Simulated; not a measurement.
# BaFe4Ge3, RPBE: a self-consistent calculation at fixed positions

Program: an electronic-structure code (development build), plane waves with its own PAW datasets. The cell is a known structure type with other elements put in, at an estimated volume. It was generated, and needn't be a real material.

## Input

Lengths are in Å, energies in eV and positions fractional. Keys for the starting density, mixing and convergence are left out.

```yaml
crystal:
  lattice:
    - [4.39213443, 0.0, 0.0]
    - [0.0, 4.39213443, 0.0]
    - [0.0, 0.0, 8.29040828]
  atoms:
    - { symbol: Ba, position: [0.0, 0.0, 0.0] }
    - { symbol: Fe, position: [0.0, 0.5, 0.31879] }
    - { symbol: Fe, position: [0.5, 0.0, 0.31879] }
    - { symbol: Fe, position: [0.0, 0.5, 0.68121] }
    - { symbol: Fe, position: [0.5, 0.0, 0.68121] }
    - { symbol: Ge, position: [0.0, 0.0, 0.5] }
    - { symbol: Ge, position: [0.5, 0.5, 0.14723] }
    - { symbol: Ge, position: [0.5, 0.5, 0.85277] }
kpoints:
  mp_grid: { grid: [4, 4, 2], shift: [0.5, 0.5, 0.0] }
magnetization:
  spin_polarized: false
scf:
  occupations: { method: fermi_dirac }
  lower_state_search: "off"
hamiltonian:
  pseudopotentials: { kind: paw }
  xc: rpbe
basis:
  ecutwfc: 420
```

## Result

- Free energy: -36798.5833 eV per cell, -4599.8229 eV per atom (its zero depends on the PAW datasets)
- Energy extrapolated to zero smearing: -36798.2419 eV per cell
- Valence electrons: 116
- k-points at the start of the run: 6
- Spin: not polarised

Electrons near each atom are the smooth valence density's integral over a sphere (radii in Å: Ba 1.40, Fe 1.40, Ge 1.40). The spheres may overlap, only waves up to 11 Å⁻¹ are summed, and the values aren't ionic charges.

| Atom | Electrons |
|---|---|
| Ba 1 | 7.48 |
| Fe 2 | 15.31 |
| Fe 3 | 15.31 |
| Fe 4 | 15.31 |
| Fe 5 | 15.31 |
| Ge 6 | 12.97 |
| Ge 7 | 13.07 |
| Ge 8 | 13.07 |

Long-wave Fourier components of the smooth valence density, as its integral over the cell times exp(-iG·r), in electrons:

| h k l | d, Å | Re | Im |
|---|---|---|---|
| 0 0 1 | 8.290 | -14.3 | 0.00 |
| 0 1 0 | 4.392 | -5.74 | 0.00 |
| 1 0 0 | 4.392 | -5.74 | 0.00 |
| 0 0 2 | 4.145 | -24.0 | 0.00 |
| 0 1 1 | 3.881 | -19.1 | 0.00 |
| 0 1 -1 | 3.881 | -19.1 | 0.00 |
| 1 0 1 | 3.881 | -19.1 | 0.00 |
| 1 0 -1 | 3.881 | -19.1 | 0.00 |
| 1 1 0 | 3.106 | -13.3 | 0.00 |
| 1 -1 0 | 3.106 | -13.3 | 0.00 |
| 0 1 2 | 3.015 | 18.4 | 0.00 |
| 0 1 -2 | 3.015 | 18.4 | 0.00 |
| 1 0 2 | 3.015 | 18.4 | 0.00 |
| 1 0 -2 | 3.015 | 18.4 | 0.00 |

This state isn't known to be the ground state.
